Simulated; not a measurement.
# Sr2SbTaO6, a composed functional: a self-consistent calculation at fixed positions

Program: an electronic-structure code (development build), plane waves with its own PAW datasets. The cell is a known structure type with other elements put in, then strained and with its atoms displaced. It was generated, and needn't be a real material.

## Input

Lengths are in Å, energies in eV and positions fractional. Keys for the starting density, mixing and convergence are left out.

```yaml
crystal:
  lattice:
    - [-0.03111, 5.488563, 0.121078]
    - [5.471981, -0.03111, 0.063026]
    - [2.674592, 2.640657, -3.916309]
  atoms:
    - { symbol: Sr, position: [0.271284, 0.759016, 0.474015] }
    - { symbol: Sr, position: [0.761072, 0.252258, 0.487715] }
    - { symbol: Sb, position: [0.99858, 0.99719, 0.012591] }
    - { symbol: Ta, position: [0.491487, 0.500894, 0.020434] }
    - { symbol: O, position: [0.772635, 0.767126, 0.469251] }
    - { symbol: O, position: [0.232452, 0.23691, 0.541399] }
    - { symbol: O, position: [0.257882, 0.269241, 0.951321] }
    - { symbol: O, position: [0.257149, 0.787641, 0.958155] }
    - { symbol: O, position: [0.775915, 0.78628, 0.9551] }
    - { symbol: O, position: [0.786467, 0.271337, 0.946133] }
kpoints:
  mp_grid: { grid: [2, 2, 3], shift: [0, 0, 0] }
magnetization:
  spin_polarized: false
scf:
  occupations: { method: fermi_dirac }
hamiltonian:
  pseudopotentials: { kind: paw }
  xc: { preset: r2scan0, exx: 0.157 }
basis:
  ecutwfc: 500
```

## Result

The hybrid ran on the mesh above. Its free energy and density were then corrected to a 4×4×5 mesh, by adding the change that an r2SCAN run showed between the two meshes.

- Free energy: -26966.3483 eV per cell, -2696.6348 eV per atom (its zero depends on the PAW datasets)
- Valence electrons: 84
- k-points at the start of the run: 8
- Spin: not polarised

Electrons near each atom are the smooth valence density's integral over a sphere (radii in Å: Sr 1.40, Sb 1.40, Ta 1.40, O 0.95). The spheres may overlap, only waves up to 11 Å⁻¹ are summed, and the values aren't ionic charges.

| Atom | Electrons |
|---|---|
| Sr 1 | 8.08 |
| Sr 2 | 8.08 |
| Sb 3 | 15.16 |
| Ta 4 | 11.74 |
| O 5 | 5.90 |
| O 6 | 5.90 |
| O 7 | 5.93 |
| O 8 | 5.94 |
| O 9 | 5.92 |
| O 10 | 5.88 |

Long-wave Fourier components of the smooth valence density, as its integral over the cell times exp(-iG·r), in electrons:

| h k l | d, Å | Re | Im |
|---|---|---|---|
| 1 0 0 | 4.621 | 4.49 | -0.61 |
| 0 1 0 | 4.567 | 4.37 | -0.04 |
| 0 1 1 | 4.469 | 5.44 | 0.72 |
| 1 0 1 | 4.435 | 4.24 | 0.15 |
| 0 0 1 | 4.005 | 16.5 | 3.05 |
| 1 -1 0 | 3.897 | 17.1 | 1.39 |
| 1 1 1 | 3.850 | 17.2 | -2.08 |
| 1 1 0 | 2.844 | 14.7 | -0.75 |
| 1 -1 -1 | 2.814 | 14.3 | 0.11 |
| 1 -1 1 | 2.772 | 13.9 | -0.29 |
| 2 0 1 | 2.742 | 13.8 | -2.81 |
| 0 2 1 | 2.735 | 13.7 | -0.21 |
| 1 1 2 | 2.712 | 13.4 | -0.91 |
| 1 0 -1 | 2.443 | 1.36 | -1.02 |

This state isn't known to be the ground state.
